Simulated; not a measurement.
# Os2O4Tl2, PBE +U: a self-consistent calculation at fixed positions

Program: an electronic-structure code (development build), plane waves with its own PAW datasets. The cell is a known structure type with other elements put in, at an estimated volume. It was generated, and needn't be a real material.

## Input

Lengths are in Å, energies in eV and positions fractional. Keys for the starting density, mixing and convergence are left out.

```yaml
crystal:
  lattice:
    - [5.604318, 0.0, 0.0]
    - [-2.802159, 4.853486, 0.0]
    - [0.0, -3.235654, 4.919812]
  symmetry: { detect: false, time_reversal: true }
  atoms:
    - { symbol: Os, position: [0.372, 0.744, 0.116], spin: -2.0 }
    - { symbol: Os, position: [0.628, 0.256, 0.884], spin: 2.0 }
    - { symbol: O, position: [0.5, 0.0, 0.5] }
    - { symbol: O, position: [0.5, 0.0, 0.0] }
    - { symbol: O, position: [0.0, 0.5, 0.0] }
    - { symbol: O, position: [0.5, 0.5, 0.0] }
    - { symbol: Tl, position: [0.124, 0.248, 0.372] }
    - { symbol: Tl, position: [0.876, 0.752, 0.628] }
kpoints:
  mp_grid: { grid: [4, 5, 4], shift: [0.0, 0.5, 0.0] }
magnetization:
  spin_polarized: true
scf:
  occupations: { method: methfessel_paxton, width: 0.0805 }
  lower_state_search: "off"
hamiltonian:
  pseudopotentials: { kind: paw }
  xc: pbe
  hubbard:
    projectors: all-electron-ortho-atomic
    sites:
      - { l: d, u_eff: 1.03, site: 0 }
      - { l: d, u_eff: 1.03, site: 1 }
      - { l: p, u_eff: 2.75, site: 2 }
      - { l: p, u_eff: 2.75, site: 3 }
      - { l: p, u_eff: 2.75, site: 4 }
      - { l: p, u_eff: 2.75, site: 5 }
    double_counting: amf
basis:
  ecutwfc: 420
```

## Result

- Free energy: -47914.9672 eV per cell, -5989.3709 eV per atom (its zero depends on the PAW datasets)
- Energy extrapolated to zero smearing: -47914.9673 eV per cell
- Valence electrons: 82
- k-points at the start of the run: 42
- Spin: collinear, with every site's spin moment under 0.01 μB

Electrons near each atom are the smooth valence density's integral over a sphere (radii in Å: Os 1.40, O 0.95, Tl 1.40). The spheres may overlap, only waves up to 11 Å⁻¹ are summed, and the values aren't ionic charges.

| Atom | Electrons |
|---|---|
| Os 1 | 16.82 |
| Os 2 | 16.82 |
| O 3 | 5.77 |
| O 4 | 6.09 |
| O 5 | 6.10 |
| O 6 | 6.09 |
| Tl 7 | 11.22 |
| Tl 8 | 11.22 |

Long-wave Fourier components of the smooth valence density, as its integral over the cell times exp(-iG·r), in electrons:

| h k l | d, Å | Re | Im |
|---|---|---|---|
| 0 0 1 | 4.920 | 15.5 | 0.00 |
| 0 1 -1 | 4.611 | -13.7 | 0.00 |
| 1 0 0 | 4.611 | -13.7 | 0.00 |
| 1 -1 0 | 4.611 | -13.7 | 0.00 |
| 0 1 0 | 4.055 | -0.59 | 0.00 |
| 1 0 -1 | 4.055 | -0.59 | 0.00 |
| 1 -1 1 | 4.055 | -0.59 | 0.00 |
| 1 0 1 | 2.937 | -30.9 | 0.00 |
| 1 -1 -1 | 2.937 | -30.9 | 0.00 |
| 0 1 -2 | 2.937 | -30.9 | 0.00 |
| 1 1 -1 | 2.802 | 29.5 | 0.00 |
| 1 -2 1 | 2.802 | 29.5 | 0.00 |
| 2 -1 0 | 2.802 | 29.5 | 0.00 |
| 0 1 1 | 2.522 | -6.59 | 0.00 |

This state isn't known to be the ground state.
